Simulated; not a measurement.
# SnCoS4Cu2, r2SCAN +U: a self-consistent calculation at fixed positions

Program: an electronic-structure code (development build), plane waves with its own PAW datasets. The cell is strained, with displaced atoms. It was generated, and needn't be a real material.

## Input

Lengths are in Å, energies in eV and positions fractional. Keys for the starting density, mixing and convergence are left out.

```yaml
crystal:
  lattice:
    - [-0.029376, 5.208414, -0.000516]
    - [5.32511, -0.029376, -0.011591]
    - [2.659455, 2.590035, -5.399204]
  atoms:
    - { symbol: Sn, position: [0.503859, 0.491662, 0.970047] }
    - { symbol: Co, position: [0.008933, 0.001667, 0.991357] }
    - { symbol: S, position: [0.373164, 0.355344, 0.746592] }
    - { symbol: S, position: [0.607944, 0.084918, 0.315345] }
    - { symbol: S, position: [0.871001, 0.911458, 0.698854] }
    - { symbol: S, position: [0.119174, 0.611394, 0.26561] }
    - { symbol: Cu, position: [0.804503, 0.246103, 0.476886] }
    - { symbol: Cu, position: [0.233306, 0.737913, 0.51738] }
kpoints:
  mp_grid: { grid: [4, 4, 4], shift: [0.0, 0.5, 0.0] }
magnetization:
  spin_polarized: true
scf:
  occupations: { method: cold, width: 0.0238 }
hamiltonian:
  pseudopotentials: { kind: paw }
  xc: r2scan
  hubbard:
    projectors: all-electron-ortho-atomic
    sites:
      - { species: Co, l: d, u_eff: 4.68 }
      - { species: Cu, l: d, u_eff: 5.45 }
basis:
  ecutwfc: 500
```

## Result

- Free energy: -28055.4120 eV per cell, -3506.9265 eV per atom (its zero depends on the PAW datasets)
- Energy extrapolated to zero smearing: -28055.4120 eV per cell
- Valence electrons: 93
- k-points at the start of the run: 32
- Spin: collinear
- Total spin moment of the cell: about 3.0 μB

Electrons near each atom are the smooth valence density's integral over a sphere (radii in Å: Sn 1.40, Co 1.39, S 1.32, Cu 1.40). The spheres may overlap, only waves up to 11 Å⁻¹ are summed, and the values aren't ionic charges. The spin moments are the program's own, from other spheres that don't overlap.

| Atom | Electrons | Spin moment, μB |
|---|---|---|
| Sn 1 | 12.44 | 0.00 |
| Co 2 | 16.23 | 2.56 |
| S 3 | 5.70 | 0.02 |
| S 4 | 5.51 | 0.03 |
| S 5 | 5.85 | 0.02 |
| S 6 | 5.61 | 0.03 |
| Cu 7 | 19.61 | 0.02 |
| Cu 8 | 18.98 | 0.02 |

Long-wave Fourier components of the smooth valence density, as the integral over the cell of the density times exp(-iG·r), in electrons:

| h k l | d, Å | Re | Im |
|---|---|---|---|
| 0 0 1 | 5.393 | -12.0 | 2.41 |
| 0 1 1 | 4.783 | 0.50 | -1.50 |
| 0 1 0 | 4.766 | 4.51 | -1.28 |
| 1 0 1 | 4.691 | 0.68 | -3.38 |
| 1 0 0 | 4.690 | 11.1 | -1.66 |
| 1 -1 0 | 3.744 | -7.79 | 5.08 |
| 1 1 1 | 3.703 | -8.67 | 2.38 |
| 1 -1 -1 | 3.080 | 48.3 | -19.6 |
| 1 -1 1 | 3.071 | 50.5 | 6.76 |
| 1 1 2 | 3.057 | 49.7 | -7.65 |
| 1 1 0 | 3.048 | 48.1 | 8.09 |
| 0 1 2 | 2.986 | 13.3 | -1.36 |
| 0 1 -1 | 2.974 | 6.31 | -0.07 |
| 1 0 2 | 2.959 | 4.11 | -3.26 |

This state isn't known to be the ground state.
